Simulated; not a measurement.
# Te2O4Tb4, PBE: a self-consistent calculation at fixed positions

Program: an electronic-structure code (development build), plane waves with its own PAW datasets. The cell is a slab in vacuum. It was generated, and needn't be a real material.

## Input

Lengths are in Å, energies in eV and positions fractional. Keys for the starting density, mixing and convergence are left out.

```yaml
crystal:
  lattice:
    - [3.903273, 0.0, 0.0]
    - [-0.025068, 3.94473, 0.0]
    - [0.0, 0.0, 21.536405]
  atoms:
    - { symbol: Te, position: [0.212591, 0.205661, 0.12427] }
    - { symbol: Te, position: [0.735805, 0.70876, 0.414216] }
    - { symbol: O, position: [0.754206, 0.14922, 0.265267] }
    - { symbol: O, position: [0.266904, 0.690434, 0.551656] }
    - { symbol: O, position: [0.205022, 0.705563, 0.251637] }
    - { symbol: O, position: [0.775304, 0.222536, 0.547006] }
    - { symbol: Tb, position: [0.73399, 0.663767, 0.216955] }
    - { symbol: Tb, position: [0.271428, 0.103544, 0.493395] }
    - { symbol: Tb, position: [0.67169, 0.712522, 0.020352] }
    - { symbol: Tb, position: [0.274039, 0.202271, 0.312778] }
kpoints:
  mp_grid: { grid: [5, 5, 1], shift: [0.0, 0.0, 0.0] }
magnetization:
  spin_polarized: false
scf:
  occupations: { method: fermi_dirac }
  lower_state_search: "off"
hamiltonian:
  pseudopotentials: { kind: paw }
  xc: pbe
basis:
  ecutwfc: 420
```

## Result

- Free energy: -55991.6191 eV per cell, -5599.1619 eV per atom (its zero depends on the PAW datasets)
- Energy extrapolated to zero smearing: -55990.1056 eV per cell
- Valence electrons: 132
- k-points at the start of the run: 13
- Spin: not polarised

Electrons near each atom are the smooth valence density's integral over a sphere (radii in Å: Te 1.40, O 0.95, Tb 1.40). The spheres may overlap, only waves up to 11 Å⁻¹ are summed, and the values aren't ionic charges.

| Atom | Electrons |
|---|---|
| Te 1 | 14.12 |
| Te 2 | 14.16 |
| O 3 | 5.75 |
| O 4 | 5.39 |
| O 5 | 5.77 |
| O 6 | 5.36 |
| Tb 7 | 17.27 |
| Tb 8 | 17.02 |
| Tb 9 | 16.76 |
| Tb 10 | 16.98 |

Long-wave Fourier components of the smooth valence density, as its integral over the cell times exp(-iG·r), in electrons:

| h k l | d, Å | Re | Im |
|---|---|---|---|
| 0 0 1 | 21.536 | -17.9 | -66.3 |
| 0 0 2 | 10.768 | 11.3 | -5.23 |
| 0 0 3 | 7.179 | -9.65 | 7.60 |
| 0 0 4 | 5.384 | 33.3 | -11.3 |
| 0 0 5 | 4.307 | -4.12 | -9.96 |
| 0 1 0 | 3.945 | 5.60 | 4.24 |
| 1 0 0 | 3.903 | -8.28 | -0.99 |
| 0 1 1 | 3.880 | -12.2 | 12.7 |
| 0 1 -1 | 3.880 | -11.2 | 11.7 |
| 1 0 1 | 3.841 | -1.35 | 16.5 |
| 1 0 -1 | 3.841 | -1.73 | 13.9 |
| 0 1 2 | 3.704 | 5.92 | 9.66 |
| 0 1 -2 | 3.704 | 9.20 | 3.80 |
| 1 0 2 | 3.670 | -9.63 | -2.49 |

This state isn't known to be the ground state.
